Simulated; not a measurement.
# K2NbS2O6, PBE: a self-consistent calculation at fixed positions

Program: an electronic-structure code (development build), plane waves with its own PAW datasets. The cell is a known structure type with other elements put in, then strained and with its atoms displaced. It was generated, and needn't be a real material.

## Input

Lengths are in Å, energies in eV and positions fractional. Keys for the starting density, mixing and convergence are left out.

```yaml
crystal:
  lattice:
    - [5.526187, -0.002263, 0.027222]
    - [-2.765053, 4.877306, -0.033238]
    - [0.031484, -3.275905, 6.140499]
  atoms:
    - { symbol: K, position: [0.82085, 0.636157, 0.438262] }
    - { symbol: K, position: [0.186817, 0.365951, 0.56904] }
    - { symbol: Nb, position: [0.006013, 0.003358, 0.987751] }
    - { symbol: S, position: [0.619605, 0.224913, 0.852058] }
    - { symbol: S, position: [0.379061, 0.776384, 0.126006] }
    - { symbol: O, position: [0.724164, 0.039971, 0.782532] }
    - { symbol: O, position: [0.732394, 0.482488, 0.765438] }
    - { symbol: O, position: [0.291304, 0.031217, 0.790952] }
    - { symbol: O, position: [0.255741, 0.982287, 0.236591] }
    - { symbol: O, position: [0.738085, 0.006529, 0.251088] }
    - { symbol: O, position: [0.237927, 0.474197, 0.240544] }
kpoints:
  mp_grid: { grid: [4, 4, 3], shift: [0.0, 0.5, 0.0] }
magnetization:
  spin_polarized: false
scf:
  occupations: { method: fermi_dirac }
  lower_state_search: "off"
hamiltonian:
  pseudopotentials: { kind: paw }
  xc: pbe
basis:
  ecutwfc: 420
```

## Result

- Free energy: -12834.0379 eV per cell, -1166.7307 eV per atom (its zero depends on the PAW datasets)
- Energy extrapolated to zero smearing: -12833.9316 eV per cell
- Valence electrons: 79
- k-points at the start of the run: 24
- Spin: not polarised

Electrons near each atom are the smooth valence density's integral over a sphere (radii in Å: K 1.40, Nb 1.40, S 1.32, O 0.95). The spheres may overlap, only waves up to 11 Å⁻¹ are summed, and the values aren't ionic charges.

| Atom | Electrons |
|---|---|
| K 1 | 7.86 |
| K 2 | 7.88 |
| Nb 3 | 11.34 |
| S 4 | 8.81 |
| S 5 | 6.48 |
| O 6 | 6.16 |
| O 7 | 5.78 |
| O 8 | 5.94 |
| O 9 | 5.83 |
| O 10 | 5.67 |
| O 11 | 5.57 |

Long-wave Fourier components of the smooth valence density, as its integral over the cell times exp(-iG·r), in electrons:

| h k l | d, Å | Re | Im |
|---|---|---|---|
| 0 0 1 | 6.127 | 7.04 | 1.03 |
| 0 1 -1 | 4.723 | 8.15 | -0.58 |
| 1 0 0 | 4.655 | 6.26 | -0.44 |
| 1 -1 0 | 4.638 | 5.41 | -0.71 |
| 0 1 0 | 4.293 | 11.7 | -3.53 |
| 1 -1 1 | 4.283 | 9.31 | -1.58 |
| 1 0 -1 | 4.251 | 9.62 | 0.96 |
| 0 1 -2 | 3.358 | -6.34 | -0.82 |
| 1 0 1 | 3.329 | -8.20 | -2.80 |
| 1 -1 -1 | 3.302 | -8.47 | -0.05 |
| 0 0 2 | 3.063 | -12.6 | 4.29 |
| 1 -1 2 | 2.939 | 22.5 | -0.18 |
| 0 1 1 | 2.924 | 22.6 | -0.59 |
| 1 0 -2 | 2.914 | 22.9 | -0.67 |

This state isn't known to be the ground state.
